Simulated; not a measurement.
# F6ZnAu, a composed functional: a self-consistent calculation at fixed positions

Program: an electronic-structure code (development build), plane waves with its own PAW datasets. The cell is a known structure type with other elements put in, then strained and with its atoms displaced. It was generated, and needn't be a real material.

## Input

Lengths are in Å, energies in eV and positions fractional. Keys for the starting density, mixing and convergence are left out.

```yaml
crystal:
  lattice:
    - [4.869307, -0.033929, -0.092164]
    - [-2.464036, 4.253832, -0.041479]
    - [-2.531471, 1.333785, 4.554223]
  atoms:
    - { symbol: F, position: [0.213143, 0.079189, 0.706408] }
    - { symbol: F, position: [0.965206, 0.506621, 0.769205] }
    - { symbol: F, position: [0.61797, 0.753776, 0.772827] }
    - { symbol: F, position: [0.7861, 0.981217, 0.211147] }
    - { symbol: F, position: [0.109502, 0.663527, 0.176412] }
    - { symbol: F, position: [0.356991, 0.275947, 0.259124] }
    - { symbol: Zn, position: [0.508628, 0.448049, 0.493697] }
    - { symbol: Au, position: [0.00913, 0.947942, 0.060644] }
kpoints:
  mp_grid: { grid: [3, 3, 2], shift: [0, 0, 0] }
magnetization:
  spin_polarized: false
scf:
  occupations: { method: methfessel_paxton, width: 0.0603 }
hamiltonian:
  pseudopotentials: { kind: paw }
  xc: { preset: r2scan0, exx: 0.158 }
basis:
  ecutwfc: 500
```

## Result

The hybrid ran on the mesh above. Its free energy and density were then corrected to a 5×5×4 mesh, by adding the change that an r2SCAN run showed between the two meshes.

- Free energy: -21326.5367 eV per cell, -2665.8171 eV per atom (its zero depends on the PAW datasets)
- Valence electrons: 73
- k-points at the start of the run: 10
- Spin: not polarised

Electrons near each atom are the smooth valence density's integral over a sphere (radii in Å: F 0.96, Zn 1.40, Au 1.40). The spheres may overlap, only waves up to 11 Å⁻¹ are summed, and the values aren't ionic charges.

| Atom | Electrons |
|---|---|
| F 1 | 6.73 |
| F 2 | 6.73 |
| F 3 | 6.76 |
| F 4 | 6.90 |
| F 5 | 7.45 |
| F 6 | 7.08 |
| Zn 7 | 13.21 |
| Au 8 | 20.44 |

Long-wave Fourier components of the smooth valence density, as its integral over the cell times exp(-iG·r), in electrons:

| h k l | d, Å | Re | Im |
|---|---|---|---|
| 0 0 1 | 4.532 | 7.71 | -4.93 |
| 0 1 0 | 4.091 | 5.60 | 4.71 |
| 1 -1 -1 | 4.068 | -0.66 | 6.47 |
| 1 0 0 | 3.946 | 9.54 | -3.49 |
| 1 0 -1 | 3.657 | 25.6 | 4.44 |
| 1 -1 0 | 3.582 | 24.1 | -9.05 |
| 0 1 1 | 3.528 | 15.2 | 4.14 |
| 0 1 -1 | 2.707 | 17.2 | 15.3 |
| 1 -1 -2 | 2.670 | 13.8 | -1.14 |
| 1 0 1 | 2.573 | 16.8 | -1.49 |
| 1 -2 -1 | 2.458 | -0.86 | -13.2 |
| 2 -1 -1 | 2.433 | 4.14 | -2.65 |
| 1 1 0 | 2.426 | 4.73 | 8.57 |
| 1 0 -2 | 2.340 | 0.44 | 12.1 |

This state isn't known to be the ground state.
